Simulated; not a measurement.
# Al2Ni2, PBE: a self-consistent calculation at fixed positions

Program: an electronic-structure code (development build), plane waves with its own PAW datasets. The cell is strained, with displaced atoms. It was generated, and needn't be a real material.

## Input

Lengths are in Å, energies in eV and positions fractional. Keys for the starting density, mixing and convergence are left out.

```yaml
crystal:
  lattice:
    - [5.795671, -0.120174, 0.037354]
    - [-0.060087, 2.869385, 0.037246]
    - [0.018677, 0.037246, 2.823196]
  atoms:
    - { symbol: Al, position: [0.037651, 0.919344, 0.018429] }
    - { symbol: Al, position: [0.55594, 0.037475, 0.107994] }
    - { symbol: Ni, position: [0.233454, 0.493617, 0.474871] }
    - { symbol: Ni, position: [0.78718, 0.548694, 0.382998] }
kpoints:
  mp_grid: { grid: [3, 6, 6], shift: [0.5, 0.5, 0.5] }
magnetization:
  spin_polarized: false
scf:
  occupations: { method: fermi_dirac }
  lower_state_search: "off"
hamiltonian:
  pseudopotentials: { kind: paw }
  xc: pbe
basis:
  ecutwfc: 420
```

## Result

- Free energy: -12754.7762 eV per cell, -3188.6940 eV per atom (its zero depends on the PAW datasets)
- Energy extrapolated to zero smearing: -12754.7494 eV per cell
- Valence electrons: 42
- k-points at the start of the run: 54
- Spin: not polarised

Electrons near each atom are the smooth valence density's integral over a sphere (radii in Å: Al 1.40, Ni 1.38). The spheres may overlap, only waves up to 11 Å⁻¹ are summed, and the values aren't ionic charges.

| Atom | Electrons |
|---|---|
| Al 1 | 3.24 |
| Al 2 | 2.73 |
| Ni 3 | 18.08 |
| Ni 4 | 18.33 |

Long-wave Fourier components of the smooth valence density, as its integral over the cell times exp(-iG·r), in electrons:

| h k l | d, Å | Re | Im |
|---|---|---|---|
| 1 0 0 | 5.792 | 5.66 | -0.13 |
| 2 0 0 | 2.896 | -24.4 | 2.67 |
| 0 1 0 | 2.867 | -25.3 | 3.69 |
| 0 0 1 | 2.822 | -22.2 | -11.4 |
| 1 -1 0 | 2.613 | 0.08 | -0.17 |
| 1 0 1 | 2.551 | 2.96 | 1.23 |
| 1 1 0 | 2.527 | -8.14 | 1.82 |
| 1 0 -1 | 2.523 | -9.59 | 5.32 |
| 2 -1 0 | 2.081 | 21.1 | 0.22 |
| 0 1 1 | 2.038 | 19.9 | 6.56 |
| 2 0 1 | 2.035 | 19.9 | 6.82 |
| 2 0 -1 | 2.007 | 14.0 | -9.18 |
| 2 1 0 | 1.996 | 17.3 | -4.57 |
| 0 1 -1 | 1.985 | 15.2 | -10.3 |

This state isn't known to be the ground state.
